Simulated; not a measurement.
# InCs2F6, Hartree-Fock: a self-consistent calculation at fixed positions

Program: an electronic-structure code (development build), plane waves with its own PAW datasets. The cell is a known structure type with other elements put in, at an estimated volume. It was generated, and needn't be a real material.

## Input

Lengths are in Å, energies in eV and positions fractional. Keys for the starting density, mixing and convergence are left out.

```yaml
crystal:
  lattice:
    - [0.0, 4.595487, 4.595487]
    - [4.595487, 0.0, 4.595487]
    - [4.595487, 4.595487, 0.0]
  atoms:
    - { symbol: In, position: [0.0, 0.0, 0.0] }
    - { symbol: Cs, position: [0.25, 0.25, 0.25] }
    - { symbol: Cs, position: [0.75, 0.75, 0.75] }
    - { symbol: F, position: [0.79, 0.21, 0.21] }
    - { symbol: F, position: [0.21, 0.79, 0.21] }
    - { symbol: F, position: [0.21, 0.79, 0.79] }
    - { symbol: F, position: [0.79, 0.21, 0.79] }
    - { symbol: F, position: [0.21, 0.21, 0.79] }
    - { symbol: F, position: [0.79, 0.79, 0.21] }
kpoints:
  mp_grid: { grid: [2, 2, 2], shift: [0, 0, 0] }
magnetization:
  spin_polarized: false
scf:
  occupations: { method: fermi_dirac }
hamiltonian:
  pseudopotentials: { kind: paw }
  xc: hf
basis:
  ecutwfc: 420
```

## Result

The hybrid ran on the mesh above. Its free energy and density were then corrected to a 4×4×4 mesh, by adding the change that a PBE run showed between the two meshes.

- Free energy: -21548.5839 eV per cell, -2394.2871 eV per atom (its zero depends on the PAW datasets)
- Valence electrons: 73
- k-points at the start of the run: 3
- Spin: not polarised

Electrons near each atom are the smooth valence density's integral over a sphere (radii in Å: In 1.40, Cs 1.40, F 0.96). The spheres may overlap, only waves up to 11 Å⁻¹ are summed, and the values aren't ionic charges.

| Atom | Electrons |
|---|---|
| In 1 | 12.56 |
| Cs 2 | 6.67 |
| Cs 3 | 6.67 |
| F 4 | 6.80 |
| F 5 | 6.80 |
| F 6 | 6.80 |
| F 7 | 6.80 |
| F 8 | 6.80 |
| F 9 | 6.80 |

Long-wave Fourier components of the smooth valence density, as its integral over the cell times exp(-iG·r), in electrons:

| h k l | d, Å | Re | Im |
|---|---|---|---|
| 0 0 1 | 5.306 | 20.1 | 0.00 |
| 0 1 0 | 5.306 | 20.1 | 0.00 |
| 1 0 0 | 5.306 | 20.1 | 0.00 |
| 1 1 1 | 5.306 | 20.1 | 0.00 |
| 0 1 1 | 4.596 | 13.5 | 0.00 |
| 1 0 1 | 4.596 | 13.5 | 0.00 |
| 1 1 0 | 4.596 | 13.5 | 0.00 |
| 0 1 -1 | 3.249 | 6.13 | 0.00 |
| 1 0 -1 | 3.249 | 6.13 | 0.00 |
| 1 1 2 | 3.249 | 6.13 | 0.00 |
| 1 2 1 | 3.249 | 6.13 | 0.00 |
| 1 -1 0 | 3.249 | 6.13 | 0.00 |
| 2 1 1 | 3.249 | 6.13 | 0.00 |
| 1 1 -1 | 2.771 | 4.99 | 0.00 |

This state isn't known to be the ground state.
